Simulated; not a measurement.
# As3Ta, r2SCAN: a self-consistent calculation at fixed positions

Program: an electronic-structure code (development build), plane waves with its own PAW datasets. The cell is a known structure type with other elements put in, then strained and with its atoms displaced. It was generated, and needn't be a real material.

## Input

Lengths are in Å, energies in eV and positions fractional. Keys for the starting density, mixing and convergence are left out.

```yaml
crystal:
  lattice:
    - [4.313279, 0.030209, 0.019958]
    - [0.030209, 4.221797, -0.021227]
    - [0.019958, -0.021227, 4.332331]
  atoms:
    - { symbol: As, position: [0.978042, 0.60036, 0.513498] }
    - { symbol: As, position: [0.517403, 0.050681, 0.506304] }
    - { symbol: As, position: [0.549379, 0.536055, 0.982906] }
    - { symbol: Ta, position: [0.981702, 0.984382, 0.03568] }
kpoints:
  mp_grid: { grid: [4, 4, 4], shift: [0.5, 0.0, 0.5] }
magnetization:
  spin_polarized: false
scf:
  occupations: { method: fermi_dirac }
  lower_state_search: "off"
hamiltonian:
  pseudopotentials: { kind: paw }
  xc: r2scan
basis:
  ecutwfc: 500
```

## Result

- Free energy: -24535.8358 eV per cell, -6133.9590 eV per atom (its zero depends on the PAW datasets)
- Energy extrapolated to zero smearing: -24535.7929 eV per cell
- Valence electrons: 58
- k-points at the start of the run: 32
- Spin: not polarised

Electrons near each atom are the smooth valence density's integral over a sphere (radii in Å: As 1.40, Ta 1.40). The spheres may overlap, only waves up to 11 Å⁻¹ are summed, and the values aren't ionic charges.

| Atom | Electrons |
|---|---|
| As 1 | 14.08 |
| As 2 | 13.95 |
| As 3 | 14.01 |
| Ta 4 | 10.96 |

Long-wave Fourier components of the smooth valence density, as its integral over the cell times exp(-iG·r), in electrons:

| h k l | d, Å | Re | Im |
|---|---|---|---|
| 0 0 1 | 4.332 | -3.33 | 0.76 |
| 1 0 0 | 4.313 | -2.59 | 7.77 |
| 0 1 0 | 4.221 | -1.14 | 6.98 |
| 1 0 1 | 3.071 | -3.53 | -0.65 |
| 1 0 -1 | 3.042 | -2.91 | 3.49 |
| 0 1 -1 | 3.039 | -4.45 | 3.08 |
| 1 1 0 | 3.038 | -3.00 | 5.42 |
| 0 1 1 | 3.008 | -5.39 | -2.63 |
| 1 -1 0 | 2.995 | -0.59 | -9.84 |
| 1 1 -1 | 2.488 | 27.6 | -9.79 |
| 1 1 1 | 2.487 | 28.1 | -12.3 |
| 1 -1 1 | 2.480 | 29.0 | 6.12 |
| 1 -1 -1 | 2.448 | 27.3 | 8.17 |
| 0 0 2 | 2.166 | 26.4 | -2.03 |

This state isn't known to be the ground state.
